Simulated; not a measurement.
# Nd3GaN, PBE: a self-consistent calculation at fixed positions

Program: an electronic-structure code (development build), plane waves with its own PAW datasets. The cell is strained, with displaced atoms. It was generated, and needn't be a real material.

## Input

Lengths are in Å, energies in eV and positions fractional. Keys for the starting density, mixing and convergence are left out.

```yaml
crystal:
  lattice:
    - [5.14839, -0.090152, 0.15766]
    - [-0.090152, 5.137531, -0.005082]
    - [0.15766, -0.005082, 5.110629]
  atoms:
    - { symbol: Nd, position: [0.985079, 0.510106, 0.509751] }
    - { symbol: Nd, position: [0.50272, 0.003761, 0.501489] }
    - { symbol: Nd, position: [0.501688, 0.506757, 0.999104] }
    - { symbol: Ga, position: [0.514343, 0.505739, 0.504229] }
    - { symbol: "N", position: [0.016305, 0.013947, 0.012416] }
kpoints:
  mp_grid: { grid: [4, 4, 4], shift: [0.5, 0.5, 0.0] }
magnetization:
  spin_polarized: false
scf:
  occupations: { method: fermi_dirac }
  lower_state_search: "off"
hamiltonian:
  pseudopotentials: { kind: paw }
  xc: pbe
basis:
  ecutwfc: 420
```

## Result

- Free energy: -26149.6222 eV per cell, -5229.9244 eV per atom (its zero depends on the PAW datasets)
- Energy extrapolated to zero smearing: -26148.7933 eV per cell
- Valence electrons: 60
- k-points at the start of the run: 32
- Spin: not polarised

Electrons near each atom are the smooth valence density's integral over a sphere (radii in Å: Nd 1.40, Ga 1.40, N 1.02). The spheres may overlap, only waves up to 11 Å⁻¹ are summed, and the values aren't ionic charges.

| Atom | Electrons |
|---|---|
| Nd 1 | 11.72 |
| Nd 2 | 11.71 |
| Nd 3 | 11.73 |
| Ga 4 | 13.09 |
| N 5 | 4.23 |

Long-wave Fourier components of the smooth valence density, as its integral over the cell times exp(-iG·r), in electrons:

| h k l | d, Å | Re | Im |
|---|---|---|---|
| 1 0 0 | 5.139 | -17.4 | 1.86 |
| 0 1 0 | 5.135 | -17.4 | 0.88 |
| 0 0 1 | 5.103 | -17.3 | 0.75 |
| 1 0 1 | 3.738 | 6.00 | -2.41 |
| 1 -1 0 | 3.698 | 6.23 | -1.71 |
| 0 1 -1 | 3.620 | 6.18 | 0.35 |
| 0 1 1 | 3.619 | 6.04 | -1.75 |
| 1 1 0 | 3.571 | 6.03 | -2.39 |
| 1 0 -1 | 3.515 | 6.28 | -1.88 |
| 1 -1 1 | 3.060 | 14.4 | 1.33 |
| 1 1 1 | 2.986 | 13.8 | -0.31 |
| 1 -1 -1 | 2.933 | 13.3 | 2.12 |
| 1 1 -1 | 2.869 | 12.9 | 0.56 |
| 2 0 0 | 2.569 | 26.5 | -1.44 |

This state isn't known to be the ground state.
